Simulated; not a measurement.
# ClBiSbO4Tm, PBE: a self-consistent calculation at fixed positions

Program: an electronic-structure code (development build), plane waves with its own PAW datasets. The cell is a crystal's, with a point defect. It was generated, and needn't be a real material.

## Input

Lengths are in Å, energies in eV and positions fractional. Keys for the starting density, mixing and convergence are left out.

```yaml
crystal:
  lattice:
    - [3.788882, 0.041174, 0.01134]
    - [0.041174, 3.732278, -0.016027]
    - [0.026234, -0.037077, 8.898764]
  atoms:
    - { symbol: Cl, position: [0.023449, 0.986811, 0.494875] }
    - { symbol: Bi, position: [0.498305, 0.496749, 0.721278] }
    - { symbol: Sb, position: [0.478752, 0.495829, 0.275515] }
    - { symbol: O, position: [0.498199, 0.013699, 0.852358] }
    - { symbol: O, position: [0.002864, 0.500656, 0.850456] }
    - { symbol: O, position: [0.476104, 0.010199, 0.152032] }
    - { symbol: O, position: [0.992061, 0.514858, 0.144813] }
    - { symbol: Tm, position: [0.003819, 0.004907, 0.994654] }
kpoints:
  mp_grid: { grid: [5, 5, 2], shift: [0.5, 0.5, 0.0] }
magnetization:
  spin_polarized: false
scf:
  occupations: { method: fermi_dirac }
  lower_state_search: "off"
hamiltonian:
  pseudopotentials: { kind: paw }
  xc: pbe
basis:
  ecutwfc: 420
```

## Result

- Free energy: -35145.9880 eV per cell, -4393.2485 eV per atom (its zero depends on the PAW datasets)
- Energy extrapolated to zero smearing: -35145.7661 eV per cell
- Valence electrons: 84
- k-points at the start of the run: 26
- Spin: not polarised

Electrons near each atom are the smooth valence density's integral over a sphere (radii in Å: Cl 1.28, Bi 1.40, Sb 1.40, O 0.95, Tm 1.40). The spheres may overlap, only waves up to 11 Å⁻¹ are summed, and the values aren't ionic charges.

| Atom | Electrons |
|---|---|
| Cl 1 | 6.19 |
| Bi 2 | 12.81 |
| Sb 3 | 12.98 |
| O 4 | 5.74 |
| O 5 | 5.74 |
| O 6 | 5.71 |
| O 7 | 5.69 |
| Tm 8 | 21.08 |

Long-wave Fourier components of the smooth valence density, as its integral over the cell times exp(-iG·r), in electrons:

| h k l | d, Å | Re | Im |
|---|---|---|---|
| 0 0 1 | 8.898 | 24.4 | 0.31 |
| 0 0 2 | 4.449 | -2.92 | 1.41 |
| 1 0 0 | 3.788 | 2.50 | -3.21 |
| 0 1 0 | 3.732 | 2.40 | -0.88 |
| 1 0 1 | 3.493 | 14.8 | 1.35 |
| 1 0 -1 | 3.478 | 17.7 | -1.18 |
| 0 1 -1 | 3.452 | 15.5 | -1.99 |
| 0 1 1 | 3.431 | 16.2 | 0.09 |
| 0 0 3 | 2.966 | 3.25 | 2.27 |
| 1 0 2 | 2.893 | 34.1 | 1.51 |
| 1 0 -2 | 2.876 | 33.7 | -0.54 |
| 0 1 -2 | 2.871 | 32.8 | -1.08 |
| 0 1 2 | 2.847 | 33.6 | 1.52 |
| 1 1 0 | 2.688 | 15.7 | 0.71 |

This state isn't known to be the ground state.
